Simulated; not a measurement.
# O6Ga2In2, HSE06: a self-consistent calculation at fixed positions

Program: an electronic-structure code (development build), plane waves with its own PAW datasets. The cell is strained, with displaced atoms. It was generated, and needn't be a real material.

## Input

Lengths are in Å, energies in eV and positions fractional. Keys for the starting density, mixing and convergence are left out.

```yaml
crystal:
  lattice:
    - [1.62129, 2.880258, -0.014991]
    - [-1.662976, 2.904326, 0.050025]
    - [-0.236473, 0.073568, 11.76154]
  atoms:
    - { symbol: O, position: [0.328699, 0.29797, 0.085813] }
    - { symbol: O, position: [0.682167, 0.646814, 0.585114] }
    - { symbol: O, position: [0.367913, 0.291014, 0.417684] }
    - { symbol: O, position: [0.682154, 0.664991, 0.909214] }
    - { symbol: O, position: [0.025681, 0.014856, 0.255355] }
    - { symbol: O, position: [0.001757, 0.044698, 0.754278] }
    - { symbol: Ga, position: [0.339357, 0.369055, 0.256713] }
    - { symbol: Ga, position: [0.637491, 0.658725, 0.734522] }
    - { symbol: In, position: [0.009339, 0.006637, 0.005602] }
    - { symbol: In, position: [0.95865, 0.028777, 0.509936] }
kpoints:
  mp_grid: { grid: [4, 4, 1], shift: [0, 0, 0] }
magnetization:
  spin_polarized: false
scf:
  occupations: { method: fermi_dirac }
hamiltonian:
  pseudopotentials: { kind: paw }
  xc: hse06
basis:
  ecutwfc: 420
```

## Result

The hybrid ran on the mesh above. Its free energy and density were then corrected to a 6×6×2 mesh, by adding the change that a PBE run showed between the two meshes.

- Free energy: -22174.5334 eV per cell, -2217.4533 eV per atom (its zero depends on the PAW datasets)
- Valence electrons: 88
- k-points at the start of the run: 10
- Spin: not polarised

Electrons near each atom are the smooth valence density's integral over a sphere (radii in Å: O 0.95, Ga 1.40, In 1.40). The spheres may overlap, only waves up to 11 Å⁻¹ are summed, and the values aren't ionic charges.

| Atom | Electrons |
|---|---|
| O 1 | 5.79 |
| O 2 | 5.92 |
| O 3 | 5.83 |
| O 4 | 5.73 |
| O 5 | 5.82 |
| O 6 | 5.83 |
| Ga 7 | 13.01 |
| Ga 8 | 13.50 |
| In 9 | 11.67 |
| In 10 | 11.84 |

Long-wave Fourier components of the smooth valence density, as the integral over the cell of the density times exp(-iG·r), in electrons:

| h k l | d, Å | Re | Im |
|---|---|---|---|
| 0 0 1 | 11.754 | -1.86 | 0.54 |
| 0 0 2 | 5.877 | -1.57 | -2.49 |
| 0 0 3 | 3.918 | 3.48 | 1.00 |
| 0 0 4 | 2.938 | 30.3 | -2.18 |
| 1 1 0 | 2.892 | 8.16 | -3.15 |
| 0 1 0 | 2.872 | 5.05 | -3.48 |
| 1 0 0 | 2.837 | 3.91 | 0.78 |
| 0 1 1 | 2.817 | -19.8 | 0.68 |
| 1 1 1 | 2.816 | 23.6 | -0.78 |
| 1 1 -1 | 2.800 | -24.7 | -1.23 |
| 1 0 -1 | 2.776 | 24.1 | -2.99 |
| 0 1 -1 | 2.764 | 21.7 | 0.84 |
| 1 0 1 | 2.740 | -20.4 | -3.17 |
| 0 1 2 | 2.623 | 13.4 | -1.50 |

This state isn't known to be the ground state.
